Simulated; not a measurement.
# Rh4Ti4Ge4, a composed functional: a self-consistent calculation at fixed positions

Program: an electronic-structure code (development build), plane waves with its own PAW datasets. The cell is a known structure type with other elements put in, then strained and with its atoms displaced. It was generated, and needn't be a real material.

## Input

Lengths are in Å, energies in eV and positions fractional. Keys for the starting density, mixing and convergence are left out.

```yaml
crystal:
  lattice:
    - [6.19175, -0.005192, 0.007254]
    - [-0.003128, 3.728556, -0.006876]
    - [0.008461, -0.013312, 7.208172]
  atoms:
    - { symbol: Rh, position: [0.849109, 0.242931, 0.060126] }
    - { symbol: Rh, position: [0.64963, 0.766474, 0.577615] }
    - { symbol: Rh, position: [0.343289, 0.255306, 0.44825] }
    - { symbol: Rh, position: [0.158645, 0.766781, 0.936926] }
    - { symbol: Ti, position: [0.965184, 0.256077, 0.688445] }
    - { symbol: Ti, position: [0.505147, 0.715053, 0.172191] }
    - { symbol: Ti, position: [0.470214, 0.22555, 0.809149] }
    - { symbol: Ti, position: [0.050914, 0.715884, 0.296378] }
    - { symbol: Ge, position: [0.244059, 0.252364, 0.133086] }
    - { symbol: Ge, position: [0.254114, 0.733042, 0.610784] }
    - { symbol: Ge, position: [0.732084, 0.253568, 0.384943] }
    - { symbol: Ge, position: [0.741705, 0.759704, 0.883792] }
kpoints:
  mp_grid: { grid: [3, 5, 3], shift: [0.0, 0.0, 0.5] }
magnetization:
  spin_polarized: false
scf:
  occupations: { method: fermi_dirac }
  lower_state_search: "off"
hamiltonian:
  pseudopotentials: { kind: paw }
  xc: { exchange: r2scan, correlation: pbesol }
basis:
  ecutwfc: 500
```

## Result

- Free energy: -52964.7767 eV per cell, -4413.7314 eV per atom (its zero depends on the PAW datasets)
- Energy extrapolated to zero smearing: -52964.6370 eV per cell
- Valence electrons: 172
- k-points at the start of the run: 23
- Spin: not polarised

Electrons near each atom are the smooth valence density's integral over a sphere (radii in Å: Rh 1.40, Ti 1.40, Ge 1.40). The spheres may overlap, only waves up to 11 Å⁻¹ are summed, and the values aren't ionic charges.

| Atom | Electrons |
|---|---|
| Rh 1 | 16.74 |
| Rh 2 | 16.83 |
| Rh 3 | 16.94 |
| Rh 4 | 16.74 |
| Ti 5 | 11.01 |
| Ti 6 | 11.09 |
| Ti 7 | 11.09 |
| Ti 8 | 11.10 |
| Ge 9 | 13.98 |
| Ge 10 | 13.99 |
| Ge 11 | 13.65 |
| Ge 12 | 13.91 |

Long-wave Fourier components of the smooth valence density, as its integral over the cell times exp(-iG·r), in electrons:

| h k l | d, Å | Re | Im |
|---|---|---|---|
| 0 0 1 | 7.208 | 0.86 | 1.54 |
| 1 0 0 | 6.192 | -2.79 | -3.52 |
| 1 0 1 | 4.702 | 11.7 | -0.40 |
| 1 0 -1 | 4.691 | 20.6 | 3.40 |
| 0 1 0 | 3.728 | -0.85 | -0.48 |
| 0 0 2 | 3.604 | 13.9 | -4.90 |
| 0 1 -1 | 3.317 | 19.6 | -2.15 |
| 0 1 1 | 3.307 | -14.5 | 7.83 |
| 1 -1 0 | 3.196 | -3.29 | 3.80 |
| 1 1 0 | 3.192 | 1.58 | 1.18 |
| 1 0 2 | 3.118 | -11.3 | 0.87 |
| 1 0 -2 | 3.112 | 8.37 | 1.11 |
| 2 0 0 | 3.096 | -27.9 | -2.48 |
| 1 -1 1 | 2.927 | -1.73 | 0.52 |

This state isn't known to be the ground state.
